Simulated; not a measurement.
# IrGa, HSE06: a self-consistent calculation at fixed positions

Program: an electronic-structure code (development build), plane waves with its own PAW datasets. The cell matches entry 1523837 of the Crystallography Open Database, at 1.035 times its volume per atom.

## Input

Lengths are in Å, energies in eV and positions fractional. Keys for the starting density, mixing and convergence are left out.

```yaml
crystal:
  lattice:
    - [3.038813, 0.0, 0.0]
    - [0.0, 3.038813, 0.0]
    - [0.0, 0.0, 3.038813]
  atoms:
    - { symbol: Ir, position: [0.5, 0.5, 0.5] }
    - { symbol: Ga, position: [0.0, 0.0, 0.0] }
kpoints:
  mp_grid: { grid: [4, 4, 4], shift: [0, 0, 0] }
magnetization:
  spin_polarized: false
scf:
  occupations: { method: methfessel_paxton, width: 0.0135 }
hamiltonian:
  pseudopotentials: { kind: paw }
  xc: hse06
basis:
  ecutwfc: 420
```

## Result

The hybrid ran on the mesh above. Its free energy and density were then corrected to a 6×6×6 mesh, by adding the change that a PBE run showed between the two meshes.

- Free energy: -15721.5133 eV per cell, -7860.7567 eV per atom (its zero depends on the PAW datasets)
- Valence electrons: 30
- k-points at the start of the run: 10
- Spin: not polarised

Electrons near each atom are the smooth valence density's integral over a sphere (radii in Å: Ir 1.40, Ga 1.40). The spheres may overlap, only waves up to 11 Å⁻¹ are summed, and the values aren't ionic charges.

| Atom | Electrons |
|---|---|
| Ir 1 | 16.22 |
| Ga 2 | 12.40 |

Long-wave Fourier components of the smooth valence density, as its integral over the cell times exp(-iG·r), in electrons:

| h k l | d, Å | Re | Im |
|---|---|---|---|
| 0 0 1 | 3.039 | -0.98 | 0.00 |
| 0 1 0 | 3.039 | -0.98 | 0.00 |
| 1 0 0 | 3.039 | -0.98 | 0.00 |
| 0 1 1 | 2.149 | 13.7 | 0.00 |
| 0 1 -1 | 2.149 | 13.7 | 0.00 |
| 1 0 1 | 2.149 | 13.7 | 0.00 |
| 1 0 -1 | 2.149 | 13.7 | 0.00 |
| 1 1 0 | 2.149 | 13.7 | 0.00 |
| 1 -1 0 | 2.149 | 13.7 | 0.00 |
| 1 1 1 | 1.754 | 1.91 | 0.00 |
| 1 1 -1 | 1.754 | 1.91 | 0.00 |
| 1 -1 1 | 1.754 | 1.91 | 0.00 |
| 1 -1 -1 | 1.754 | 1.91 | 0.00 |
| 0 0 2 | 1.519 | 8.44 | 0.00 |

This state isn't known to be the ground state.
